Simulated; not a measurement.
# Yb2Be2H6, PBE: a self-consistent calculation at fixed positions

Program: an electronic-structure code (development build), plane waves with its own PAW datasets. The cell is a known structure type with other elements put in, at an estimated volume. It was generated, and needn't be a real material.

## Input

Lengths are in Å, energies in eV and positions fractional. Keys for the starting density, mixing and convergence are left out.

```yaml
crystal:
  lattice:
    - [3.28117835, 0.0, 0.0]
    - [0.0, 6.56235669, 0.0]
    - [0.0, 0.0, 3.28117835]
  atoms:
    - { symbol: Yb, position: [0.5, 0.25, 0.5], spin: 1.0 }
    - { symbol: Yb, position: [0.5, 0.75, 0.5], spin: 1.0 }
    - { symbol: Be, position: [0.0, 0.0, 0.0] }
    - { symbol: Be, position: [0.0, 0.5, 0.0] }
    - { symbol: H, position: [0.0, 0.0, 0.5] }
    - { symbol: H, position: [0.0, 0.5, 0.5] }
    - { symbol: H, position: [0.5, 0.0, 0.0] }
    - { symbol: H, position: [0.5, 0.5, 0.0] }
    - { symbol: H, position: [0.0, 0.25, 0.0] }
    - { symbol: H, position: [0.0, 0.75, 0.0] }
kpoints:
  mp_grid: { grid: [6, 3, 6], shift: [0.0, 0.5, 0.0] }
magnetization:
  spin_polarized: true
scf:
  occupations: { method: fermi_dirac, width: 0.0558 }
hamiltonian:
  pseudopotentials: { kind: paw }
  xc: pbe
basis:
  ecutwfc: 420
```

## Result

- Free energy: -27871.1960 eV per cell, -2787.1196 eV per atom (its zero depends on the PAW datasets)
- Energy extrapolated to zero smearing: -27871.1648 eV per cell
- Valence electrons: 58
- k-points at the start of the run: 20
- Spin: collinear, with every site's spin moment under 0.01 μB

Electrons near each atom are the smooth valence density's integral over a sphere (radii in Å: Yb 1.40, Be 1.31, H 0.66). The spheres may overlap, only waves up to 11 Å⁻¹ are summed, and the values aren't ionic charges.

| Atom | Electrons |
|---|---|
| Yb 1 | 22.39 |
| Yb 2 | 22.39 |
| Be 3 | 2.53 |
| Be 4 | 2.53 |
| H 5 | 0.71 |
| H 6 | 0.71 |
| H 7 | 0.71 |
| H 8 | 0.71 |
| H 9 | 0.71 |
| H 10 | 0.71 |

Long-wave Fourier components of the smooth valence density, as its integral over the cell times exp(-iG·r), in electrons:

| h k l | d, Å | Re | Im |
|---|---|---|---|
| 0 0 1 | 3.281 | -31.7 | 0.00 |
| 1 0 0 | 3.281 | -31.7 | 0.00 |
| 0 2 0 | 3.281 | -31.7 | 0.00 |
| 1 0 1 | 2.320 | 26.7 | 0.00 |
| 1 0 -1 | 2.320 | 26.7 | 0.00 |
| 0 2 1 | 2.320 | 26.7 | 0.00 |
| 0 2 -1 | 2.320 | 26.7 | 0.00 |
| 1 2 0 | 2.320 | 26.7 | 0.00 |
| 1 -2 0 | 2.320 | 26.7 | 0.00 |
| 1 2 1 | 1.894 | -24.8 | 0.00 |
| 1 2 -1 | 1.894 | -24.8 | 0.00 |
| 1 -2 1 | 1.894 | -24.8 | 0.00 |
| 1 -2 -1 | 1.894 | -24.8 | 0.00 |
| 0 0 2 | 1.641 | 20.2 | 0.00 |

This state isn't known to be the ground state.
